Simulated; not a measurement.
# Se8Mo6Dy, a composed functional: a self-consistent calculation at fixed positions

Program: an electronic-structure code (development build), plane waves with its own PAW datasets. The cell is a known structure type with other elements put in, at an estimated volume. It was generated, and needn't be a real material.

## Input

Lengths are in Å, energies in eV and positions fractional. Keys for the starting density, mixing and convergence are left out.

```yaml
crystal:
  lattice:
    - [6.853129, 0.0, 0.0]
    - [0.074869, 6.852719, 0.0]
    - [0.074869, 0.074058, 6.852318]
  atoms:
    - { symbol: Se, position: [0.2397, 0.2397, 0.2397] }
    - { symbol: Se, position: [0.7603, 0.7603, 0.7603] }
    - { symbol: Se, position: [0.3772, 0.1266, 0.7468] }
    - { symbol: Se, position: [0.7468, 0.3772, 0.1266] }
    - { symbol: Se, position: [0.1266, 0.7468, 0.3772] }
    - { symbol: Se, position: [0.6228, 0.8734, 0.2532] }
    - { symbol: Se, position: [0.2532, 0.6228, 0.8734] }
    - { symbol: Se, position: [0.8734, 0.2532, 0.6228] }
    - { symbol: Mo, position: [0.225, 0.41815, 0.56046] }
    - { symbol: Mo, position: [0.56046, 0.225, 0.41815] }
    - { symbol: Mo, position: [0.41815, 0.56046, 0.225] }
    - { symbol: Mo, position: [0.775, 0.58185, 0.43954] }
    - { symbol: Mo, position: [0.43954, 0.775, 0.58185] }
    - { symbol: Mo, position: [0.58185, 0.43954, 0.775] }
    - { symbol: Dy, position: [0.0, 0.0, 0.0] }
kpoints:
  mp_grid: { grid: [3, 3, 3], shift: [0.5, 0.5, 0.5] }
magnetization:
  spin_polarized: false
scf:
  occupations: { method: gaussian, width: 0.0515 }
  lower_state_search: "off"
hamiltonian:
  pseudopotentials: { kind: paw }
  xc: { exchange: { slater: 0.29, pbe: 0.71 }, correlation: pbe }
basis:
  ecutwfc: 420
```

## Result

- Free energy: -83450.4987 eV per cell, -5563.3666 eV per atom (its zero depends on the PAW datasets)
- Energy extrapolated to zero smearing: -83450.4386 eV per cell
- Valence electrons: 232
- k-points at the start of the run: 6
- Spin: not polarised

Electrons near each atom are the smooth valence density's integral over a sphere (radii in Å: Se 1.40, Mo 1.40, Dy 1.40). The spheres may overlap, only waves up to 11 Å⁻¹ are summed, and the values aren't ionic charges.

| Atom | Electrons |
|---|---|
| Se 1 | 15.23 |
| Se 2 | 15.23 |
| Se 3 | 15.15 |
| Se 4 | 15.15 |
| Se 5 | 15.15 |
| Se 6 | 15.15 |
| Se 7 | 15.15 |
| Se 8 | 15.15 |
| Mo 9 | 12.75 |
| Mo 10 | 12.75 |
| Mo 11 | 12.75 |
| Mo 12 | 12.75 |
| Mo 13 | 12.75 |
| Mo 14 | 12.75 |
| Dy 15 | 17.80 |

Long-wave Fourier components of the smooth valence density, as its integral over the cell times exp(-iG·r), in electrons:

| h k l | d, Å | Re | Im |
|---|---|---|---|
| 0 0 1 | 6.852 | -21.9 | 0.00 |
| 1 0 0 | 6.852 | -21.9 | 0.00 |
| 0 1 0 | 6.852 | -21.9 | 0.00 |
| 1 0 1 | 4.872 | 13.3 | 0.00 |
| 0 1 1 | 4.872 | 13.3 | 0.00 |
| 1 1 0 | 4.872 | 13.3 | 0.00 |
| 0 1 -1 | 4.819 | 15.2 | 0.00 |
| 1 0 -1 | 4.819 | 15.2 | 0.00 |
| 1 -1 0 | 4.819 | 15.2 | 0.00 |
| 1 1 1 | 4.000 | 26.2 | 0.00 |
| 1 1 -1 | 3.942 | 21.5 | 0.00 |
| 1 -1 1 | 3.942 | 21.5 | 0.00 |
| 1 -1 -1 | 3.942 | 21.5 | 0.00 |
| 0 0 2 | 3.426 | -27.8 | 0.00 |

This state isn't known to be the ground state.
